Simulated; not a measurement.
# Pt6Cd4As2, a composed functional: a self-consistent calculation at fixed positions

Program: an electronic-structure code (development build), plane waves with its own PAW datasets. The cell is a known structure type with other elements put in, at an estimated volume, with no exact symmetry. It was generated, and needn't be a real material.

## Input

Lengths are in Å, energies in eV and positions fractional. Keys for the starting density, mixing and convergence are left out.

```yaml
crystal:
  lattice:
    - [5.76797571, 3.2195112, 0.03755296]
    - [5.87701243, -3.4079472, 0.0241907]
    - [-0.03024463, -0.0113126, -5.62905848]
  atoms:
    - { symbol: Pt, position: [0.946691, 0.050362, 0.9793] }
    - { symbol: Pt, position: [0.056758, 0.942868, 0.46184] }
    - { symbol: Cd, position: [0.659065, 0.987116, 0.696474] }
    - { symbol: Cd, position: [0.349508, 0.00753, 0.183292] }
    - { symbol: Cd, position: [0.023496, 0.349777, 0.688493] }
    - { symbol: Cd, position: [0.979675, 0.657638, 0.198058] }
    - { symbol: As, position: [0.29876, 0.702448, 0.785471] }
    - { symbol: As, position: [0.699605, 0.301875, 0.298807] }
    - { symbol: Pt, position: [0.421305, 0.343735, 0.01741] }
    - { symbol: Pt, position: [0.577054, 0.671596, 0.486832] }
    - { symbol: Pt, position: [0.680085, 0.564073, 0.001472] }
    - { symbol: Pt, position: [0.32981, 0.425175, 0.493914] }
kpoints:
  mp_grid: { grid: [3, 3, 3], shift: [0.5, 0.0, 0.0] }
magnetization:
  spin_polarized: false
scf:
  occupations: { method: fermi_dirac }
  lower_state_search: "off"
hamiltonian:
  pseudopotentials: { kind: paw }
  xc: { exchange: { slater: 0.46, rpbe: 0.54 }, correlation: pbe }
basis:
  ecutwfc: 420
```

## Result

- Free energy: -116458.8552 eV per cell, -9704.9046 eV per atom (its zero depends on the PAW datasets)
- Energy extrapolated to zero smearing: -116458.7772 eV per cell
- Valence electrons: 218
- k-points at the start of the run: 14
- Spin: not polarised

Electrons near each atom are the smooth valence density's integral over a sphere (radii in Å: Pt 1.40, Cd 1.40, As 1.40). The spheres may overlap, only waves up to 11 Å⁻¹ are summed, and the values aren't ionic charges.

| Atom | Electrons |
|---|---|
| Pt 1 | 17.07 |
| Pt 2 | 17.09 |
| Cd 3 | 18.81 |
| Cd 4 | 18.86 |
| Cd 5 | 18.85 |
| Cd 6 | 18.93 |
| As 7 | 14.60 |
| As 8 | 14.79 |
| Pt 9 | 17.17 |
| Pt 10 | 17.14 |
| Pt 11 | 17.15 |
| Pt 12 | 17.20 |

Long-wave Fourier components of the smooth valence density, as its integral over the cell times exp(-iG·r), in electrons:

| h k l | d, Å | Re | Im |
|---|---|---|---|
| 0 1 0 | 5.840 | -7.71 | 1.63 |
| 1 1 0 | 5.820 | 14.4 | 1.05 |
| 1 0 0 | 5.678 | -5.17 | 0.13 |
| 0 0 1 | 5.629 | -0.41 | -4.92 |
| 1 1 -1 | 4.068 | 1.20 | 0.91 |
| 0 1 -1 | 4.056 | -1.01 | -7.07 |
| 0 1 1 | 4.050 | 3.55 | -5.33 |
| 1 1 1 | 4.024 | -0.03 | -2.91 |
| 1 0 -1 | 4.016 | 0.67 | 5.14 |
| 1 0 1 | 3.980 | -1.25 | 7.64 |
| 1 2 0 | 3.397 | 19.7 | -0.35 |
| 1 -1 0 | 3.312 | 12.4 | -0.58 |
| 2 1 0 | 3.301 | 15.5 | 0.33 |
| 0 2 0 | 2.920 | 21.0 | 4.33 |

This state isn't known to be the ground state.
